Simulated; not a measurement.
# O2Bi2F2La2, PBE: a self-consistent calculation at fixed positions

Program: an electronic-structure code (development build), plane waves with its own PAW datasets. The cell is a known structure type with other elements put in, then strained and with its atoms displaced. It was generated, and needn't be a real material.

## Input

Lengths are in Å, energies in eV and positions fractional. Keys for the starting density, mixing and convergence are left out.

```yaml
crystal:
  lattice:
    - [2.774755, 2.772517, -0.000205]
    - [2.793207, -2.790969, -0.00475]
    - [0.012563, -0.011522, -14.150928]
  atoms:
    - { symbol: O, position: [0.262037, 0.242498, 0.001247] }
    - { symbol: O, position: [0.755404, 0.753629, 0.995404] }
    - { symbol: Bi, position: [0.266379, 0.757402, 0.914064] }
    - { symbol: Bi, position: [0.746313, 0.24145, 0.093833] }
    - { symbol: F, position: [0.256594, 0.235932, 0.502197] }
    - { symbol: F, position: [0.746707, 0.742415, 0.49695] }
    - { symbol: La, position: [0.244086, 0.732486, 0.600735] }
    - { symbol: La, position: [0.737988, 0.247789, 0.398767] }
kpoints:
  mp_grid: { grid: [5, 5, 2], shift: [0.0, 0.5, 0.0] }
magnetization:
  spin_polarized: false
scf:
  occupations: { method: fermi_dirac }
  lower_state_search: "off"
hamiltonian:
  pseudopotentials: { kind: paw }
  xc: pbe
basis:
  ecutwfc: 420
```

## Result

- Free energy: -40045.2129 eV per cell, -5005.6516 eV per atom (its zero depends on the PAW datasets)
- Energy extrapolated to zero smearing: -40045.1161 eV per cell
- Valence electrons: 78
- k-points at the start of the run: 26
- Spin: not polarised

Electrons near each atom are the smooth valence density's integral over a sphere (radii in Å: O 0.95, Bi 1.40, F 0.96, La 1.40). The spheres may overlap, only waves up to 11 Å⁻¹ are summed, and the values aren't ionic charges.

| Atom | Electrons |
|---|---|
| O 1 | 5.61 |
| O 2 | 5.61 |
| Bi 3 | 12.70 |
| Bi 4 | 12.63 |
| F 5 | 6.77 |
| F 6 | 6.76 |
| La 7 | 8.21 |
| La 8 | 8.21 |

Long-wave Fourier components of the smooth valence density, as its integral over the cell times exp(-iG·r), in electrons:

| h k l | d, Å | Re | Im |
|---|---|---|---|
| 0 0 1 | 14.151 | 5.74 | -0.55 |
| 0 0 2 | 7.075 | 41.0 | -0.26 |
| 0 0 3 | 4.717 | -0.14 | 0.45 |
| 0 1 0 | 3.949 | 1.05 | 0.00 |
| 1 0 0 | 3.922 | -2.05 | 0.05 |
| 0 1 1 | 3.806 | -15.2 | -0.15 |
| 0 1 -1 | 3.801 | 17.9 | 0.71 |
| 1 0 1 | 3.780 | 15.8 | -0.21 |
| 1 0 -1 | 3.780 | -17.2 | -0.18 |
| 0 0 4 | 3.538 | 1.32 | 1.68 |
| 0 1 2 | 3.451 | -6.90 | 1.29 |
| 0 1 -2 | 3.445 | 8.44 | 0.36 |
| 1 0 2 | 3.431 | 5.16 | -1.91 |
| 1 0 -2 | 3.430 | -7.36 | 0.33 |

This state isn't known to be the ground state.
